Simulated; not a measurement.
# Cr2Sn2S4O2, PBE +U: a self-consistent calculation at fixed positions

Program: an electronic-structure code (development build), plane waves with its own PAW datasets. The cell is a known structure type with other elements put in, then strained and with its atoms displaced. It was generated, and needn't be a real material.

## Input

Lengths are in Å, energies in eV and positions fractional. Keys for the starting density, mixing and convergence are left out.

```yaml
crystal:
  lattice:
    - [-0.051274, 0.081332, 3.703192]
    - [0.05034, -8.103945, -0.174768]
    - [5.795291, 0.011313, 1.771854]
  atoms:
    - { symbol: Cr, position: [0.481355, 0.496473, 0.998308] }
    - { symbol: Cr, position: [0.988318, 0.999691, 0.004939] }
    - { symbol: Sn, position: [0.261505, 0.791816, 0.465774] }
    - { symbol: Sn, position: [0.732168, 0.205975, 0.52812] }
    - { symbol: S, position: [0.539442, 0.802419, 0.908815] }
    - { symbol: S, position: [0.458201, 0.203781, 0.080858] }
    - { symbol: O, position: [0.843083, 0.940731, 0.32004] }
    - { symbol: O, position: [0.151569, 0.060484, 0.666546] }
    - { symbol: S, position: [0.859395, 0.527622, 0.265755] }
    - { symbol: S, position: [0.121863, 0.468064, 0.727876] }
kpoints:
  mp_grid: { grid: [5, 3, 3], shift: [0.0, 0.0, 0.0] }
magnetization:
  spin_polarized: true
scf:
  occupations: { method: fermi_dirac }
hamiltonian:
  pseudopotentials: { kind: paw }
  xc: pbe
  hubbard:
    projectors: all-electron-ortho-atomic
    sites:
      - { species: Cr, l: d, u_eff: 5.73 }
      - { species: O, l: p, u_eff: 4.9 }
basis:
  ecutwfc: 420
```

## Result

- Free energy: -23538.9233 eV per cell, -2353.8923 eV per atom (its zero depends on the PAW datasets)
- Energy extrapolated to zero smearing: -23538.8574 eV per cell
- Valence electrons: 92
- k-points at the start of the run: 23
- Spin: collinear
- Total spin moment of the cell: about 5.2 μB

Electrons near each atom are the smooth valence density's integral over a sphere (radii in Å: Cr 1.40, Sn 1.40, S 1.32, O 0.95). The spheres may overlap, only waves up to 11 Å⁻¹ are summed, and the values aren't ionic charges. The spin moments are the program's own, from other spheres that don't overlap.

| Atom | Electrons | Spin moment, μB |
|---|---|---|
| Cr 1 | 13.28 | 3.16 |
| Cr 2 | 13.46 | 2.63 |
| Sn 3 | 11.88 | -0.04 |
| Sn 4 | 11.89 | -0.04 |
| S 5 | 5.30 | -0.28 |
| S 6 | 5.33 | -0.26 |
| O 7 | 5.71 | -0.11 |
| O 8 | 5.67 | -0.12 |
| S 9 | 5.25 | -0.32 |
| S 10 | 5.25 | -0.31 |

Long-wave Fourier components of the smooth valence density, as its integral over the cell times exp(-iG·r), in electrons:

| h k l | d, Å | Re | Im |
|---|---|---|---|
| 0 1 0 | 8.098 | 10.3 | -0.46 |
| 0 0 1 | 5.819 | 3.59 | -0.66 |
| 0 1 1 | 4.749 | -2.15 | -0.74 |
| 0 1 -1 | 4.702 | -11.9 | 0.41 |
| 0 2 0 | 4.049 | 13.2 | 0.68 |
| 1 0 0 | 3.554 | 2.02 | -0.18 |
| 1 0 1 | 3.498 | 0.71 | -0.58 |
| 0 2 1 | 3.340 | 29.7 | 0.82 |
| 1 -1 0 | 3.309 | 6.95 | 1.43 |
| 0 2 -1 | 3.308 | 22.7 | 1.25 |
| 1 -1 1 | 3.257 | 28.6 | 1.50 |
| 1 1 0 | 3.202 | 29.4 | 2.24 |
| 1 1 1 | 3.168 | 6.69 | 1.23 |
| 0 0 2 | 2.909 | 25.2 | -0.28 |

This state isn't known to be the ground state.
